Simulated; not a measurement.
# Nb6Ga2, r2SCAN: a self-consistent calculation at fixed positions

Program: an electronic-structure code (development build), plane waves with its own PAW datasets. The cell matches entry 1522559 of the Crystallography Open Database, at 1.005 times its volume per atom.

## Input

Lengths are in Å, energies in eV and positions fractional. Keys for the starting density, mixing and convergence are left out.

```yaml
crystal:
  lattice:
    - [5.172747, 0.0, 0.0]
    - [0.0, 5.172747, 0.0]
    - [0.0, 0.0, 5.172747]
  atoms:
    - { symbol: Nb, position: [0.25, 0.0, 0.5] }
    - { symbol: Nb, position: [0.5, 0.75, 0.0] }
    - { symbol: Nb, position: [0.75, 0.0, 0.5] }
    - { symbol: Nb, position: [0.5, 0.25, 0.0] }
    - { symbol: Nb, position: [0.0, 0.5, 0.75] }
    - { symbol: Nb, position: [0.0, 0.5, 0.25] }
    - { symbol: Ga, position: [0.0, 0.0, 0.0] }
    - { symbol: Ga, position: [0.5, 0.5, 0.5] }
kpoints:
  mp_grid: { grid: [4, 4, 4], shift: [0.0, 0.0, 0.0] }
magnetization:
  spin_polarized: false
scf:
  occupations: { method: gaussian, width: 0.0217 }
  lower_state_search: "off"
hamiltonian:
  pseudopotentials: { kind: paw }
  xc: r2scan
basis:
  ecutwfc: 500
```

## Result

- Free energy: -34964.2266 eV per cell, -4370.5283 eV per atom (its zero depends on the PAW datasets)
- Energy extrapolated to zero smearing: -34964.2249 eV per cell
- Valence electrons: 104
- k-points at the start of the run: 10
- Spin: not polarised

Electrons near each atom are the smooth valence density's integral over a sphere (radii in Å: Nb 1.40, Ga 1.40). The spheres may overlap, only waves up to 11 Å⁻¹ are summed, and the values aren't ionic charges.

| Atom | Electrons |
|---|---|
| Nb 1 | 11.43 |
| Nb 2 | 11.43 |
| Nb 3 | 11.43 |
| Nb 4 | 11.43 |
| Nb 5 | 11.43 |
| Nb 6 | 11.43 |
| Ga 7 | 12.37 |
| Ga 8 | 12.37 |

Long-wave Fourier components of the smooth valence density, as its integral over the cell times exp(-iG·r), in electrons:

| h k l | d, Å | Re | Im |
|---|---|---|---|
| 0 1 1 | 3.658 | 3.63 | 0.00 |
| 0 1 -1 | 3.658 | 3.63 | 0.00 |
| 1 0 1 | 3.658 | 3.63 | 0.00 |
| 1 0 -1 | 3.658 | 3.63 | 0.00 |
| 1 1 0 | 3.658 | 3.63 | 0.00 |
| 1 -1 0 | 3.658 | 3.63 | 0.00 |
| 0 0 2 | 2.586 | 27.9 | 0.00 |
| 0 2 0 | 2.586 | 27.9 | 0.00 |
| 2 0 0 | 2.586 | 27.9 | 0.00 |
| 0 1 2 | 2.313 | 18.9 | 0.00 |
| 0 1 -2 | 2.313 | 18.9 | 0.00 |
| 0 2 1 | 2.313 | -18.9 | 0.00 |
| 0 2 -1 | 2.313 | -18.9 | 0.00 |
| 1 0 2 | 2.313 | -18.9 | 0.00 |

This state isn't known to be the ground state.
